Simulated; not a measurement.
# Fe4B4, r2SCAN: a self-consistent calculation at fixed positions

Program: an electronic-structure code (development build), plane waves with its own PAW datasets. The cell is a known structure type with other elements put in, at an estimated volume. It was generated, and needn't be a real material.

## Input

Lengths are in Å, energies in eV and positions fractional. Keys for the starting density, mixing and convergence are left out.

```yaml
crystal:
  lattice:
    - [0.0, 2.86536801, 0.0]
    - [2.86536801, 0.0, 0.0]
    - [1.432684, 1.432684, -7.83016094]
  atoms:
    - { symbol: Fe, position: [0.197, 0.197, 0.606] }
    - { symbol: Fe, position: [0.947, 0.447, 0.106] }
    - { symbol: Fe, position: [0.553, 0.053, 0.894] }
    - { symbol: Fe, position: [0.803, 0.803, 0.394] }
    - { symbol: B, position: [0.352, 0.352, 0.296] }
    - { symbol: B, position: [0.102, 0.602, 0.796] }
    - { symbol: B, position: [0.398, 0.898, 0.204] }
    - { symbol: B, position: [0.648, 0.648, 0.704] }
kpoints:
  mp_grid: { grid: [6, 6, 3], shift: [0.0, 0.0, 0.0] }
magnetization:
  spin_polarized: false
scf:
  occupations: { method: fermi_dirac, width: 0.056 }
  lower_state_search: "off"
hamiltonian:
  pseudopotentials: { kind: paw }
  xc: r2scan
basis:
  ecutwfc: 500
```

## Result

- Free energy: -18568.4947 eV per cell, -2321.0618 eV per atom (its zero depends on the PAW datasets)
- Energy extrapolated to zero smearing: -18568.4326 eV per cell
- Valence electrons: 76
- k-points at the start of the run: 34
- Spin: not polarised

Electrons near each atom are the smooth valence density's integral over a sphere (radii in Å: Fe 1.40, B 1.15). The spheres may overlap, only waves up to 11 Å⁻¹ are summed, and the values aren't ionic charges.

| Atom | Electrons |
|---|---|
| Fe 1 | 16.48 |
| Fe 2 | 16.48 |
| Fe 3 | 16.48 |
| Fe 4 | 16.48 |
| B 5 | 3.73 |
| B 6 | 3.73 |
| B 7 | 3.73 |
| B 8 | 3.73 |

Long-wave Fourier components of the smooth valence density, as the integral over the cell of the density times exp(-iG·r), in electrons:

| h k l | d, Å | Re | Im |
|---|---|---|---|
| 0 0 2 | 3.915 | 5.84 | 0.00 |
| 0 1 0 | 2.819 | 5.71 | -5.71 |
| 1 0 0 | 2.819 | 5.71 | 5.71 |
| 0 1 1 | 2.819 | 5.71 | 5.71 |
| 1 0 1 | 2.819 | 5.71 | -5.71 |
| 0 1 2 | 2.512 | -15.2 | 15.2 |
| 0 1 -1 | 2.512 | -15.2 | -15.2 |
| 1 0 2 | 2.512 | -15.2 | -15.2 |
| 1 0 -1 | 2.512 | -15.2 | 15.2 |
| 0 1 -2 | 2.114 | 17.7 | -17.7 |
| 1 0 -2 | 2.114 | 17.7 | 17.7 |
| 0 1 3 | 2.114 | 17.7 | 17.7 |
| 1 0 3 | 2.114 | 17.7 | -17.7 |
| 1 1 0 | 1.962 | -26.3 | 0.00 |

This state isn't known to be the ground state. Spin polarisation was switched off, and a magnetic state may lie much lower.
